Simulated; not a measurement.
# Ba2Zn2S2O2, PBE: a self-consistent calculation at fixed positions

Program: an electronic-structure code (development build), plane waves with its own PAW datasets. The cell is strained, with displaced atoms. It was generated, and needn't be a real material.

## Input

Lengths are in Å, energies in eV and positions fractional. Keys for the starting density, mixing and convergence are left out.

```yaml
crystal:
  lattice:
    - [3.93421, 0.091348, 0.057584]
    - [1.818919, -6.195833, 0.067653]
    - [-0.088914, 0.036989, -6.238191]
  atoms:
    - { symbol: Ba, position: [0.402169, 0.217994, 0.755115] }
    - { symbol: Ba, position: [0.608793, 0.778998, 0.242549] }
    - { symbol: Zn, position: [0.088447, 0.810884, 0.776773] }
    - { symbol: Zn, position: [0.888822, 0.182465, 0.259591] }
    - { symbol: S, position: [0.707478, 0.597854, 0.735027] }
    - { symbol: S, position: [0.271908, 0.379756, 0.218974] }
    - { symbol: O, position: [0.96089, 0.988512, 0.000803] }
    - { symbol: O, position: [0.993734, 0.003528, 0.492169] }
kpoints:
  mp_grid: { grid: [5, 3, 3], shift: [0.5, 0.5, 0.0] }
magnetization:
  spin_polarized: false
scf:
  occupations: { method: fermi_dirac }
  lower_state_search: "off"
hamiltonian:
  pseudopotentials: { kind: paw }
  xc: pbe
basis:
  ecutwfc: 420
```

## Result

- Free energy: -21484.8648 eV per cell, -2685.6081 eV per atom (its zero depends on the PAW datasets)
- Energy extrapolated to zero smearing: -21484.8648 eV per cell
- Valence electrons: 68
- k-points at the start of the run: 23
- Spin: not polarised

Electrons near each atom are the smooth valence density's integral over a sphere (radii in Å: Ba 1.40, Zn 1.40, S 1.32, O 0.95). The spheres may overlap, only waves up to 11 Å⁻¹ are summed, and the values aren't ionic charges.

| Atom | Electrons |
|---|---|
| Ba 1 | 7.42 |
| Ba 2 | 7.39 |
| Zn 3 | 11.86 |
| Zn 4 | 11.93 |
| S 5 | 5.41 |
| S 6 | 5.45 |
| O 7 | 5.72 |
| O 8 | 5.65 |

Long-wave Fourier components of the smooth valence density, as the integral over the cell of the density times exp(-iG·r), in electrons:

| h k l | d, Å | Re | Im |
|---|---|---|---|
| 0 1 0 | 6.236 | 14.9 | -0.08 |
| 0 0 1 | 6.236 | 2.23 | -0.38 |
| 0 1 -1 | 4.439 | 12.1 | 2.90 |
| 0 1 1 | 4.381 | -11.8 | 0.84 |
| 1 0 0 | 3.800 | 15.9 | 2.70 |
| 1 1 0 | 3.698 | 15.3 | 2.87 |
| 1 0 -1 | 3.280 | -8.57 | -0.78 |
| 1 1 -1 | 3.226 | 8.74 | 3.56 |
| 1 0 1 | 3.210 | 9.40 | -1.12 |
| 1 1 1 | 3.138 | -8.64 | 2.79 |
| 0 2 0 | 3.118 | -8.29 | 0.00 |
| 0 0 2 | 3.118 | -19.9 | 2.56 |
| 1 -1 0 | 2.926 | 12.1 | 0.72 |
| 0 2 -1 | 2.804 | 3.78 | 2.76 |

This state isn't known to be the ground state.
